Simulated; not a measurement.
# AuMoSe2, a composed functional: a self-consistent calculation at fixed positions

Program: an electronic-structure code (development build), plane waves with its own PAW datasets. The cell is a known structure type with other elements put in, at an estimated volume. It was generated, and needn't be a real material.

## Input

Lengths are in Å, energies in eV and positions fractional. Keys for the starting density, mixing and convergence are left out.

```yaml
crystal:
  lattice:
    - [1.860479, 3.222444, 0.0]
    - [-1.860479, 3.222444, 0.0]
    - [-1.860479, 1.074144, 7.64465]
  atoms:
    - { symbol: Au, position: [0.8327, 0.3346, 0.4982] }
    - { symbol: Mo, position: [0.3333, 0.3334, 0.9999], spin: 2.0 }
    - { symbol: Se, position: [0.9403, 0.1194, 0.821] }
    - { symbol: Se, position: [0.7253, 0.5494, 0.176] }
kpoints:
  mp_grid: { grid: [6, 6, 3], shift: [0, 0, 0] }
magnetization:
  spin_polarized: true
scf:
  occupations: { method: fermi_dirac }
hamiltonian:
  pseudopotentials: { kind: paw }
  xc: { exchange: pbe, correlation: pbe, exx: { coeff: 0.391 } }
basis:
  ecutwfc: 420
```

## Result

- Free energy: -29051.9963 eV per cell, -7262.9991 eV per atom (its zero depends on the PAW datasets)
- Energy extrapolated to zero smearing: -29051.9963 eV per cell
- Valence electrons: 65
- k-points at the start of the run: 34
- Spin: collinear
- Total spin moment of the cell: about 3.0 μB

Electrons near each atom are the smooth valence density's integral over a sphere (radii in Å: Au 1.40, Mo 1.40, Se 1.40). The spheres may overlap, only waves up to 11 Å⁻¹ are summed, and the values aren't ionic charges. The spin moments are the program's own, from other spheres that don't overlap.

| Atom | Electrons | Spin moment, μB |
|---|---|---|
| Au 1 | 17.80 | 0.02 |
| Mo 2 | 12.69 | 2.14 |
| Se 3 | 15.35 | 0.01 |
| Se 4 | 15.37 | 0.01 |

Long-wave Fourier components of the smooth valence density, as its integral over the cell times exp(-iG·r), in electrons:

| h k l | d, Å | Re | Im |
|---|---|---|---|
| 0 0 1 | 7.645 | 8.17 | -0.06 |
| 0 0 2 | 3.822 | 8.19 | 0.04 |
| 1 0 0 | 3.191 | 10.8 | 19.0 |
| 1 1 0 | 3.191 | 10.8 | -19.0 |
| 0 1 1 | 3.191 | 10.8 | 19.0 |
| 0 1 0 | 3.102 | -12.5 | -21.4 |
| 1 0 -1 | 3.102 | -12.5 | -21.5 |
| 1 1 1 | 3.102 | -12.5 | 21.5 |
| 1 0 1 | 2.809 | 0.27 | 0.59 |
| 1 1 -1 | 2.809 | 0.27 | -0.59 |
| 0 1 2 | 2.809 | 0.27 | 0.59 |
| 0 1 -1 | 2.637 | -7.89 | -13.4 |
| 1 0 -2 | 2.637 | -7.88 | -13.4 |
| 1 1 2 | 2.637 | -7.88 | 13.4 |

This state isn't known to be the ground state.
